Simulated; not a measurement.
# ReF6Zn2Na, r2SCAN: a self-consistent calculation at fixed positions

Program: an electronic-structure code (development build), plane waves with its own PAW datasets. The cell is a known structure type with other elements put in, at an estimated volume. It was generated, and needn't be a real material.

## Input

Lengths are in Å, energies in eV and positions fractional. Keys for the starting density, mixing and convergence are left out.

```yaml
crystal:
  lattice:
    - [0.0, 3.715246, 3.715246]
    - [3.715246, 0.0, 3.715246]
    - [3.715246, 3.715246, 0.0]
  atoms:
    - { symbol: Re, position: [0.0, 0.0, 0.0] }
    - { symbol: F, position: [0.7716, 0.2284, 0.2284] }
    - { symbol: F, position: [0.2284, 0.7716, 0.2284] }
    - { symbol: F, position: [0.2284, 0.7716, 0.7716] }
    - { symbol: F, position: [0.7716, 0.2284, 0.7716] }
    - { symbol: F, position: [0.2284, 0.2284, 0.7716] }
    - { symbol: F, position: [0.7716, 0.7716, 0.2284] }
    - { symbol: Zn, position: [0.25, 0.25, 0.25] }
    - { symbol: Zn, position: [0.75, 0.75, 0.75] }
    - { symbol: Na, position: [0.5, 0.5, 0.5] }
kpoints:
  mp_grid: { grid: [4, 4, 4], shift: [0.0, 0.0, 0.0] }
magnetization:
  spin_polarized: false
scf:
  occupations: { method: fermi_dirac }
  lower_state_search: "off"
hamiltonian:
  pseudopotentials: { kind: paw }
  xc: r2scan
basis:
  ecutwfc: 500
```

## Result

- Free energy: -23869.1267 eV per cell, -2386.9127 eV per atom (its zero depends on the PAW datasets)
- Energy extrapolated to zero smearing: -23868.9936 eV per cell
- Valence electrons: 90
- k-points at the start of the run: 8
- Spin: not polarised

Electrons near each atom are the smooth valence density's integral over a sphere (radii in Å: Re 1.40, F 0.96, Zn 1.40, Na 1.40). The spheres may overlap, only waves up to 11 Å⁻¹ are summed, and the values aren't ionic charges.

| Atom | Electrons |
|---|---|
| Re 1 | 18.28 |
| F 2 | 7.00 |
| F 3 | 7.00 |
| F 4 | 7.00 |
| F 5 | 7.00 |
| F 6 | 7.00 |
| F 7 | 7.00 |
| Zn 8 | 11.17 |
| Zn 9 | 11.17 |
| Na 10 | 9.32 |

Long-wave Fourier components of the smooth valence density, as its integral over the cell times exp(-iG·r), in electrons:

| h k l | d, Å | Re | Im |
|---|---|---|---|
| 1 1 1 | 4.290 | 8.14 | 0.00 |
| 0 0 1 | 4.290 | 8.14 | 0.00 |
| 0 1 0 | 4.290 | 8.14 | 0.00 |
| 1 0 0 | 4.290 | 8.14 | 0.00 |
| 0 1 1 | 3.715 | 10.4 | 0.00 |
| 1 0 1 | 3.715 | 10.4 | 0.00 |
| 1 1 0 | 3.715 | 10.4 | 0.00 |
| 1 1 2 | 2.627 | 19.7 | 0.00 |
| 1 -1 0 | 2.627 | 19.7 | 0.00 |
| 0 1 -1 | 2.627 | 19.7 | 0.00 |
| 1 0 -1 | 2.627 | 19.7 | 0.00 |
| 1 2 1 | 2.627 | 19.7 | 0.00 |
| 2 1 1 | 2.627 | 19.7 | 0.00 |
| 1 2 2 | 2.240 | -1.16 | 0.00 |

This state isn't known to be the ground state.
